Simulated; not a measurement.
# V4As8Cu4, BLYP: a self-consistent calculation at fixed positions

Program: an electronic-structure code (development build), plane waves with its own PAW datasets. The cell is a known structure type with other elements put in, then strained and with its atoms displaced. It was generated, and needn't be a real material.

## Input

Lengths are in Å, energies in eV and positions fractional. Keys for the starting density, mixing and convergence are left out.

```yaml
crystal:
  lattice:
    - [5.509478, 0.021065, 0.01003]
    - [0.013147, 3.427845, -0.006326]
    - [0.022285, -0.02252, 12.169658]
  atoms:
    - { symbol: V, position: [0.002945, 0.2412, 0.172687] }
    - { symbol: V, position: [0.477398, 0.767258, 0.672039] }
    - { symbol: V, position: [0.508698, 0.242712, 0.327485] }
    - { symbol: V, position: [0.980989, 0.747128, 0.836695] }
    - { symbol: As, position: [0.159525, 0.249105, 0.691043] }
    - { symbol: As, position: [0.344845, 0.736553, 0.192268] }
    - { symbol: As, position: [0.645983, 0.238358, 0.816578] }
    - { symbol: As, position: [0.822685, 0.725714, 0.298015] }
    - { symbol: Cu, position: [0.01974, 0.244473, 0.411207] }
    - { symbol: Cu, position: [0.475763, 0.760881, 0.917995] }
    - { symbol: Cu, position: [0.523078, 0.230829, 0.083797] }
    - { symbol: Cu, position: [0.980206, 0.75247, 0.585098] }
    - { symbol: As, position: [0.199717, 0.24394, 0.961299] }
    - { symbol: As, position: [0.29668, 0.747496, 0.45891] }
    - { symbol: As, position: [0.692238, 0.262271, 0.541441] }
    - { symbol: As, position: [0.822891, 0.750571, 0.037406] }
kpoints:
  mp_grid: { grid: [3, 5, 2], shift: [0.0, 0.0, 0.5] }
magnetization:
  spin_polarized: false
scf:
  occupations: { method: methfessel_paxton, width: 0.2974 }
  lower_state_search: "off"
hamiltonian:
  pseudopotentials: { kind: paw }
  xc: blyp
basis:
  ecutwfc: 420
```

## Result

- Free energy: -77144.6991 eV per cell, -4821.5437 eV per atom (its zero depends on the PAW datasets)
- Energy extrapolated to zero smearing: -77144.7009 eV per cell
- Valence electrons: 248
- k-points at the start of the run: 15
- Spin: not polarised

Electrons near each atom are the smooth valence density's integral over a sphere (radii in Å: V 1.40, As 1.40, Cu 1.40). The spheres may overlap, only waves up to 11 Å⁻¹ are summed, and the values aren't ionic charges.

| Atom | Electrons |
|---|---|
| V 1 | 12.37 |
| V 2 | 12.31 |
| V 3 | 12.37 |
| V 4 | 12.31 |
| As 5 | 14.46 |
| As 6 | 14.45 |
| As 7 | 14.47 |
| As 8 | 14.51 |
| Cu 9 | 19.01 |
| Cu 10 | 19.23 |
| Cu 11 | 19.08 |
| Cu 12 | 19.10 |
| As 13 | 14.43 |
| As 14 | 14.37 |
| As 15 | 14.32 |
| As 16 | 14.40 |

Long-wave Fourier components of the smooth valence density, as its integral over the cell times exp(-iG·r), in electrons:

| h k l | d, Å | Re | Im |
|---|---|---|---|
| 0 0 1 | 12.169 | 2.70 | -1.43 |
| 0 0 2 | 6.085 | 16.5 | 0.59 |
| 1 0 0 | 5.509 | -0.90 | -0.69 |
| 1 0 1 | 5.026 | -27.9 | 1.00 |
| 1 0 -1 | 5.012 | -32.1 | 1.77 |
| 1 0 2 | 4.091 | 1.46 | -2.54 |
| 1 0 -2 | 4.077 | 1.75 | 0.40 |
| 0 0 3 | 4.056 | 1.59 | 6.08 |
| 0 1 0 | 3.428 | 3.17 | -0.06 |
| 0 1 -1 | 3.303 | 15.0 | -1.88 |
| 0 1 1 | 3.296 | -8.59 | 3.07 |
| 1 0 3 | 3.272 | -6.06 | -2.87 |
| 1 0 -3 | 3.261 | 1.65 | -2.53 |
| 0 0 4 | 3.042 | -18.7 | 1.20 |

This state isn't known to be the ground state.
